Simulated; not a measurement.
# Sr2InBeO6, a composed functional: a self-consistent calculation at fixed positions

Program: an electronic-structure code (development build), plane waves with its own PAW datasets. The cell is disordered. It was generated, and needn't be a real material.

## Input

Lengths are in Å, energies in eV and positions fractional. Keys for the starting density, mixing and convergence are left out.

```yaml
crystal:
  lattice:
    - [5.535737, -0.793437, 0.37613]
    - [0.268706, 4.831248, 0.29254]
    - [-0.142906, -0.650752, 4.823471]
  atoms:
    - { symbol: Sr, position: [0.057779, 0.286005, 0.297497] }
    - { symbol: Sr, position: [0.544486, 0.9822, 0.049567] }
    - { symbol: In, position: [0.848438, 0.532865, 0.835178] }
    - { symbol: Be, position: [0.618642, 0.209725, 0.559146] }
    - { symbol: O, position: [0.197332, 0.761478, 0.779049] }
    - { symbol: O, position: [0.654496, 0.78324, 0.563262] }
    - { symbol: O, position: [0.967616, 0.918287, 0.63977] }
    - { symbol: O, position: [0.398884, 0.494437, 0.592051] }
    - { symbol: O, position: [0.170269, 0.796497, 0.316762] }
    - { symbol: O, position: [0.316514, 0.006292, 0.564803] }
kpoints:
  mp_grid: { grid: [3, 4, 4], shift: [0.5, 0.0, 0.0] }
magnetization:
  spin_polarized: false
scf:
  occupations: { method: fermi_dirac }
  lower_state_search: "off"
hamiltonian:
  pseudopotentials: { kind: paw }
  xc: { exchange: r2scan, correlation: pbesol }
total_charge: 1
basis:
  ecutwfc: 500
```

## Result

- Free energy: -16248.7370 eV per cell, -1624.8737 eV per atom (its zero depends on the PAW datasets)
- Energy extrapolated to zero smearing: -16248.6735 eV per cell
- Valence electrons: 70
- k-points at the start of the run: 26
- Spin: not polarised

Electrons near each atom are the smooth valence density's integral over a sphere (radii in Å: Sr 1.40, In 1.40, Be 1.31, O 0.95). The spheres may overlap, only waves up to 11 Å⁻¹ are summed, and the values aren't ionic charges.

| Atom | Electrons |
|---|---|
| Sr 1 | 8.12 |
| Sr 2 | 8.09 |
| In 3 | 11.63 |
| Be 4 | 2.05 |
| O 5 | 5.47 |
| O 6 | 5.48 |
| O 7 | 5.51 |
| O 8 | 5.44 |
| O 9 | 5.48 |
| O 10 | 5.53 |

Long-wave Fourier components of the smooth valence density, as its integral over the cell times exp(-iG·r), in electrons:

| h k l | d, Å | Re | Im |
|---|---|---|---|
| 1 0 0 | 5.579 | 5.11 | -3.61 |
| 0 0 1 | 4.849 | -10.4 | 11.9 |
| 0 1 0 | 4.819 | 3.25 | 12.9 |
| 1 -1 0 | 3.797 | -6.47 | -5.66 |
| 1 0 1 | 3.755 | -6.14 | 8.12 |
| 1 0 -1 | 3.572 | 6.66 | 8.39 |
| 0 1 -1 | 3.546 | 6.61 | 3.03 |
| 1 1 0 | 3.513 | -4.06 | -6.65 |
| 0 1 1 | 3.303 | -12.5 | -8.11 |
| 1 -1 1 | 3.130 | -2.52 | 0.05 |
| 1 1 -1 | 2.872 | -5.60 | -1.82 |
| 1 -1 -1 | 2.867 | -21.0 | -5.10 |
| 1 1 1 | 2.819 | -7.25 | 0.91 |
| 2 0 0 | 2.789 | -0.37 | 0.03 |

This state isn't known to be the ground state.
